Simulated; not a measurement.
# AuLi2SbH, a composed functional: a self-consistent calculation at fixed positions

Program: an electronic-structure code (development build), plane waves with its own PAW datasets. The cell is a crystal's, with a point defect. It was generated, and needn't be a real material.

## Input

Lengths are in Å, energies in eV and positions fractional. Keys for the starting density, mixing and convergence are left out.

```yaml
crystal:
  lattice:
    - [0.090902, 3.317974, 3.324113]
    - [3.50236, 0.092965, 3.32205]
    - [3.529087, 3.342637, 0.066239]
  atoms:
    - { symbol: Au, position: [0.749339, 0.761913, 0.720883] }
    - { symbol: Li, position: [0.509927, 0.513359, 0.524176] }
    - { symbol: Sb, position: [0.023996, 0.993733, 0.97131] }
    - { symbol: Li, position: [0.273808, 0.278192, 0.231567] }
    - { symbol: H, position: [0.646736, 0.343456, 0.123501] }
kpoints:
  mp_grid: { grid: [3, 3, 3], shift: [0, 0, 0] }
magnetization:
  spin_polarized: false
scf:
  occupations: { method: fermi_dirac }
hamiltonian:
  pseudopotentials: { kind: paw }
  xc: { preset: r2scan0, exx: 0.231 }
basis:
  ecutwfc: 500
```

## Result

The hybrid ran on the mesh above. Its free energy and density were then corrected to a 5×5×5 mesh, by adding the change that an r2SCAN run showed between the two meshes.

- Free energy: -20086.1942 eV per cell, -4017.2388 eV per atom (its zero depends on the PAW datasets)
- Valence electrons: 41
- k-points at the start of the run: 14
- Spin: not polarised

Electrons near each atom are the smooth valence density's integral over a sphere (radii in Å: Au 1.40, Li 1.40, Sb 1.40, H 0.66). The spheres may overlap, only waves up to 11 Å⁻¹ are summed, and the values aren't ionic charges.

| Atom | Electrons |
|---|---|
| Au 1 | 17.92 |
| Li 2 | 2.61 |
| Sb 3 | 13.23 |
| Li 4 | 2.81 |
| H 5 | 0.67 |

Long-wave Fourier components of the smooth valence density, as its integral over the cell times exp(-iG·r), in electrons:

| h k l | d, Å | Re | Im |
|---|---|---|---|
| 1 1 1 | 3.958 | 11.4 | -11.3 |
| 0 0 1 | 3.854 | 6.61 | 13.5 |
| 1 0 0 | 3.821 | 7.55 | 11.1 |
| 0 1 0 | 3.814 | 8.76 | 11.9 |
| 0 1 1 | 3.468 | -4.14 | 0.30 |
| 1 1 0 | 3.289 | -2.37 | 0.28 |
| 1 0 1 | 3.282 | -2.88 | -1.73 |
| 1 1 2 | 2.426 | 19.1 | 3.06 |
| 1 2 1 | 2.409 | 18.8 | -0.29 |
| 1 0 -1 | 2.365 | 18.2 | -4.13 |
| 2 1 1 | 2.347 | 18.8 | -0.12 |
| 1 -1 0 | 2.344 | 18.9 | -1.02 |
| 0 1 -1 | 2.300 | 18.4 | -4.08 |
| 1 2 2 | 2.106 | 2.11 | 8.72 |

This state isn't known to be the ground state.
